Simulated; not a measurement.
# N7Be4HSi4, a composed functional: a self-consistent calculation at fixed positions

Program: an electronic-structure code (development build), plane waves with its own PAW datasets. The cell is a crystal's, with a point defect. It was generated, and needn't be a real material.

## Input

Lengths are in Å, energies in eV and positions fractional. Keys for the starting density, mixing and convergence are left out.

```yaml
crystal:
  lattice:
    - [5.007028, 0.038625, 0.038801]
    - [0.044601, 5.722683, -0.016281]
    - [0.036439, -0.013241, 4.702893]
  atoms:
    - { symbol: "N", position: [0.107925, 0.139234, 0.372992] }
    - { symbol: "N", position: [0.925194, 0.894661, 0.847474] }
    - { symbol: "N", position: [0.344325, 0.64567, 0.877486] }
    - { symbol: "N", position: [0.644219, 0.380957, 0.387836] }
    - { symbol: Be, position: [0.12078, 0.602629, 0.026281] }
    - { symbol: Be, position: [0.925399, 0.38771, 0.495597] }
    - { symbol: Be, position: [0.370674, 0.126623, 0.447277] }
    - { symbol: Be, position: [0.596048, 0.885488, 0.046989] }
    - { symbol: "N", position: [0.093489, 0.642262, 0.353442] }
    - { symbol: H, position: [0.921403, 0.373406, 0.879867] }
    - { symbol: "N", position: [0.41535, 0.152762, 0.904903] }
    - { symbol: "N", position: [0.587601, 0.900042, 0.355224] }
    - { symbol: Si, position: [0.055929, 0.150582, 0.98334] }
    - { symbol: Si, position: [0.883384, 0.888327, 0.472652] }
    - { symbol: Si, position: [0.446317, 0.62142, 0.439654] }
    - { symbol: Si, position: [0.558221, 0.386062, 0.98686] }
kpoints:
  mp_grid: { grid: [4, 3, 4], shift: [0.5, 0.0, 0.0] }
magnetization:
  spin_polarized: false
scf:
  occupations: { method: gaussian, width: 0.0532 }
  lower_state_search: "off"
hamiltonian:
  pseudopotentials: { kind: paw }
  xc: { exchange: r2scan, correlation: pbe }
basis:
  ecutwfc: 500
```

## Result

- Free energy: -5646.4178 eV per cell, -352.9011 eV per atom (its zero depends on the PAW datasets)
- Energy extrapolated to zero smearing: -5646.4178 eV per cell
- Valence electrons: 60
- k-points at the start of the run: 24
- Spin: not polarised

Electrons near each atom are the smooth valence density's integral over a sphere (radii in Å: N 1.02, Be 1.31, H 0.66, Si 1.40). The spheres may overlap, only waves up to 11 Å⁻¹ are summed, and the values aren't ionic charges.

| Atom | Electrons |
|---|---|
| N 1 | 5.38 |
| N 2 | 5.20 |
| N 3 | 5.20 |
| N 4 | 5.29 |
| Be 5 | 4.55 |
| Be 6 | 3.49 |
| Be 7 | 3.87 |
| Be 8 | 3.57 |
| N 9 | 5.30 |
| H 10 | 0.78 |
| N 11 | 5.32 |
| N 12 | 5.58 |
| Si 13 | 4.92 |
| Si 14 | 5.53 |
| Si 15 | 4.93 |
| Si 16 | 5.16 |

Long-wave Fourier components of the smooth valence density, as its integral over the cell times exp(-iG·r), in electrons:

| h k l | d, Å | Re | Im |
|---|---|---|---|
| 0 1 0 | 5.722 | 2.69 | 1.10 |
| 1 0 0 | 5.006 | -1.32 | -2.66 |
| 0 0 1 | 4.702 | -1.26 | -4.69 |
| 1 1 0 | 3.797 | 3.05 | 3.68 |
| 1 -1 0 | 3.739 | 2.34 | -0.41 |
| 0 1 -1 | 3.643 | 1.79 | -1.93 |
| 0 1 1 | 3.623 | 0.26 | 0.58 |
| 1 0 1 | 3.454 | -0.58 | -3.83 |
| 1 0 -1 | 3.401 | -3.78 | -3.35 |
| 1 1 1 | 2.966 | -2.75 | 6.15 |
| 1 -1 1 | 2.949 | 1.22 | 2.79 |
| 1 1 -1 | 2.943 | 3.95 | 0.71 |
| 1 -1 -1 | 2.905 | 0.51 | -2.97 |
| 0 2 0 | 2.861 | -0.91 | -2.42 |

This state isn't known to be the ground state.
